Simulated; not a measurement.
# Se4S8Mg2, a composed functional: a self-consistent calculation at fixed positions

Program: an electronic-structure code (development build), plane waves with its own PAW datasets. The cell is a known structure type with other elements put in, then strained and with its atoms displaced. It was generated, and needn't be a real material.

## Input

Lengths are in Å, energies in eV and positions fractional. Keys for the starting density, mixing and convergence are left out.

```yaml
crystal:
  lattice:
    - [0.139483, 5.21302, 5.222936]
    - [5.433376, -0.063074, 5.425493]
    - [5.396247, 5.378448, -0.025945]
  atoms:
    - { symbol: Se, position: [0.613621, 0.625247, 0.632841] }
    - { symbol: Se, position: [0.099194, 0.623135, 0.640893] }
    - { symbol: Se, position: [0.651486, 0.601928, 0.122541] }
    - { symbol: Se, position: [0.629738, 0.117433, 0.627324] }
    - { symbol: S, position: [0.358956, 0.355853, 0.375754] }
    - { symbol: S, position: [0.34301, 0.891676, 0.87176] }
    - { symbol: S, position: [0.371952, 0.357067, 0.880702] }
    - { symbol: S, position: [0.867226, 0.375863, 0.871629] }
    - { symbol: S, position: [0.847349, 0.373709, 0.37185] }
    - { symbol: S, position: [0.870814, 0.888744, 0.843954] }
    - { symbol: S, position: [0.395012, 0.899291, 0.336286] }
    - { symbol: S, position: [0.858587, 0.867638, 0.376985] }
    - { symbol: Mg, position: [0.99344, 0.012964, 0.005614] }
    - { symbol: Mg, position: [0.25545, 0.274446, 0.244625] }
kpoints:
  mp_grid: { grid: [3, 3, 3], shift: [0.0, 0.0, 0.0] }
magnetization:
  spin_polarized: false
scf:
  occupations: { method: fermi_dirac }
  lower_state_search: "off"
hamiltonian:
  pseudopotentials: { kind: paw }
  xc:
    exchange: { pbe: { weight: 1.0, kappa: 0.609, mu: 0.1605 } }
    correlation: pbesol
basis:
  ecutwfc: 420
```

## Result

- Free energy: -32732.7361 eV per cell, -2338.0526 eV per atom (its zero depends on the PAW datasets)
- Energy extrapolated to zero smearing: -32732.5737 eV per cell
- Valence electrons: 132
- k-points at the start of the run: 14
- Spin: not polarised

Electrons near each atom are the smooth valence density's integral over a sphere (radii in Å: Se 1.40, S 1.32, Mg 1.40). The spheres may overlap, only waves up to 11 Å⁻¹ are summed, and the values aren't ionic charges.

| Atom | Electrons |
|---|---|
| Se 1 | 14.64 |
| Se 2 | 14.65 |
| Se 3 | 14.70 |
| Se 4 | 14.71 |
| S 5 | 5.32 |
| S 6 | 5.25 |
| S 7 | 5.18 |
| S 8 | 5.24 |
| S 9 | 5.23 |
| S 10 | 5.20 |
| S 11 | 5.09 |
| S 12 | 5.18 |
| Mg 13 | 9.57 |
| Mg 14 | 9.80 |

Long-wave Fourier components of the smooth valence density, as its integral over the cell times exp(-iG·r), in electrons:

| h k l | d, Å | Re | Im |
|---|---|---|---|
| 0 1 0 | 6.277 | -11.8 | 7.65 |
| 0 0 1 | 6.219 | -8.99 | 12.5 |
| 1 1 1 | 6.178 | -8.83 | -12.1 |
| 1 0 0 | 5.966 | -9.30 | 14.7 |
| 0 1 1 | 5.342 | -4.34 | -0.10 |
| 1 1 0 | 5.331 | -3.65 | 1.12 |
| 1 0 1 | 5.323 | 0.80 | 0.06 |
| 0 1 -1 | 3.851 | 15.7 | -2.54 |
| 1 2 1 | 3.839 | 15.1 | -0.50 |
| 1 1 2 | 3.809 | 15.4 | -2.33 |
| 1 -1 0 | 3.733 | 15.1 | -3.64 |
| 1 0 -1 | 3.712 | 15.6 | -2.79 |
| 2 1 1 | 3.688 | 15.7 | -11.1 |
| 1 2 0 | 3.278 | 24.8 | 22.6 |

This state isn't known to be the ground state.
